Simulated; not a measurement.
# Ge4Pd4, a composed functional: a self-consistent calculation at fixed positions

Program: an electronic-structure code (development build), plane waves with its own PAW datasets. The cell matches entry 1541126 of the Crystallography Open Database, at 1.027 times its volume per atom.

## Input

Lengths are in Å, energies in eV and positions fractional. Keys for the starting density, mixing and convergence are left out.

```yaml
crystal:
  lattice:
    - [5.833487, 0.0, 0.0]
    - [0.0, 3.511997, 0.0]
    - [0.0, 0.0, 6.314734]
  atoms:
    - { symbol: Ge, position: [0.19, 0.25, 0.575] }
    - { symbol: Ge, position: [0.31, 0.75, 0.075] }
    - { symbol: Ge, position: [0.69, 0.25, 0.925] }
    - { symbol: Ge, position: [0.81, 0.75, 0.425] }
    - { symbol: Pd, position: [0.005, 0.25, 0.188] }
    - { symbol: Pd, position: [0.495, 0.75, 0.688] }
    - { symbol: Pd, position: [0.505, 0.25, 0.312] }
    - { symbol: Pd, position: [0.995, 0.75, 0.812] }
kpoints:
  mp_grid: { grid: [3, 5, 3], shift: [0.0, 0.0, 0.0] }
magnetization:
  spin_polarized: false
scf:
  occupations: { method: fermi_dirac, width: 0.1096 }
  lower_state_search: "off"
hamiltonian:
  pseudopotentials: { kind: paw }
  xc: { exchange: slater, correlation: pbe }
basis:
  ecutwfc: 420
```

## Result

- Free energy: -43897.4238 eV per cell, -5487.1780 eV per atom (its zero depends on the PAW datasets)
- Energy extrapolated to zero smearing: -43897.3913 eV per cell
- Valence electrons: 128
- k-points at the start of the run: 12
- Spin: not polarised

Electrons near each atom are the smooth valence density's integral over a sphere (radii in Å: Ge 1.40, Pd 1.40). The spheres may overlap, only waves up to 11 Å⁻¹ are summed, and the values aren't ionic charges.

| Atom | Electrons |
|---|---|
| Ge 1 | 13.00 |
| Ge 2 | 13.00 |
| Ge 3 | 13.00 |
| Ge 4 | 13.00 |
| Pd 5 | 17.48 |
| Pd 6 | 17.48 |
| Pd 7 | 17.48 |
| Pd 8 | 17.48 |

Long-wave Fourier components of the smooth valence density, as its integral over the cell times exp(-iG·r), in electrons:

| h k l | d, Å | Re | Im |
|---|---|---|---|
| 1 0 1 | 4.285 | 6.91 | 0.00 |
| 1 0 -1 | 4.285 | 6.91 | 0.00 |
| 0 0 2 | 3.157 | -11.1 | 0.00 |
| 0 1 1 | 3.069 | -25.9 | 0.00 |
| 0 1 -1 | 3.069 | 25.9 | 0.00 |
| 2 0 0 | 2.917 | 17.6 | 0.00 |
| 1 0 2 | 2.777 | -28.5 | 0.00 |
| 1 0 -2 | 2.777 | 28.5 | 0.00 |
| 1 1 1 | 2.716 | 29.4 | 0.00 |
| 1 1 -1 | 2.716 | 29.4 | 0.00 |
| 1 -1 1 | 2.716 | -29.4 | 0.00 |
| 1 -1 -1 | 2.716 | -29.4 | 0.00 |
| 2 0 1 | 2.648 | 8.69 | 0.00 |
| 2 0 -1 | 2.648 | -8.69 | 0.00 |

This state isn't known to be the ground state.
